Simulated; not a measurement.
# S4Cr2Li2, r2SCAN: a self-consistent calculation at fixed positions

Program: an electronic-structure code (development build), plane waves with its own PAW datasets. The cell is a known structure type with other elements put in, at an estimated volume. It was generated, and needn't be a real material.

## Input

Lengths are in Å, energies in eV and positions fractional. Keys for the starting density, mixing and convergence are left out.

```yaml
crystal:
  lattice:
    - [1.56000487, 2.70200453, 0.0]
    - [-1.56000487, 2.70200453, 0.0]
    - [0.0, 0.0, 13.79231449]
  atoms:
    - { symbol: S, position: [0.3333, 0.3334, 0.141] }
    - { symbol: S, position: [0.6666, 0.6667, 0.641] }
    - { symbol: S, position: [0.3333, 0.3334, 0.359] }
    - { symbol: S, position: [0.6667, 0.6667, 0.859] }
    - { symbol: Cr, position: [0.0, 0.0, 0.25] }
    - { symbol: Cr, position: [0.0, 0.0, 0.75] }
    - { symbol: Li, position: [0.0, 0.0, 0.0] }
    - { symbol: Li, position: [0.0, 0.0, 0.5] }
kpoints:
  mp_grid: { grid: [7, 7, 2], shift: [0.0, 0.0, 0.0] }
magnetization:
  spin_polarized: true
scf:
  occupations: { method: fermi_dirac }
hamiltonian:
  pseudopotentials: { kind: paw }
  xc: r2scan
basis:
  ecutwfc: 500
```

## Result

- Free energy: -10805.7255 eV per cell, -1350.7157 eV per atom (its zero depends on the PAW datasets)
- Energy extrapolated to zero smearing: -10805.6788 eV per cell
- Valence electrons: 58
- k-points at the start of the run: 32
- Spin: collinear
- Total spin moment of the cell: about 0.0 μB

Electrons near each atom are the smooth valence density's integral over a sphere (radii in Å: S 1.32, Cr 1.40, Li 1.40). The spheres may overlap, only waves up to 11 Å⁻¹ are summed, and the values aren't ionic charges. The spin moments are the program's own, from other spheres that don't overlap.

| Atom | Electrons | Spin moment, μB |
|---|---|---|
| S 1 | 5.55 | 0.06 |
| S 2 | 5.55 | -0.06 |
| S 3 | 5.55 | 0.06 |
| S 4 | 5.55 | -0.06 |
| Cr 5 | 13.76 | -2.39 |
| Cr 6 | 13.76 | 2.39 |
| Li 7 | 2.66 | 0.00 |
| Li 8 | 2.66 | 0.00 |

Long-wave Fourier components of the smooth valence density, as the integral over the cell of the density times exp(-iG·r), in electrons:

| h k l | d, Å | Re | Im |
|---|---|---|---|
| 0 0 2 | 6.896 | -24.5 | 0.00 |
| 0 0 4 | 3.448 | 12.2 | 0.00 |
| 0 1 0 | 2.702 | 16.6 | 0.00 |
| 1 0 0 | 2.702 | 16.6 | 0.00 |
| 1 1 0 | 2.702 | 16.6 | 0.00 |
| 0 1 1 | 2.652 | -5.62 | 0.00 |
| 0 1 -1 | 2.652 | 5.62 | 0.00 |
| 1 0 1 | 2.652 | -5.62 | 0.00 |
| 1 0 -1 | 2.652 | 5.62 | 0.00 |
| 1 1 1 | 2.652 | 5.62 | 0.00 |
| 1 1 -1 | 2.652 | -5.62 | 0.00 |
| 0 1 2 | 2.516 | -12.4 | 0.00 |
| 0 1 -2 | 2.516 | -12.4 | 0.00 |
| 1 0 2 | 2.516 | -12.4 | 0.00 |

This state isn't known to be the ground state.
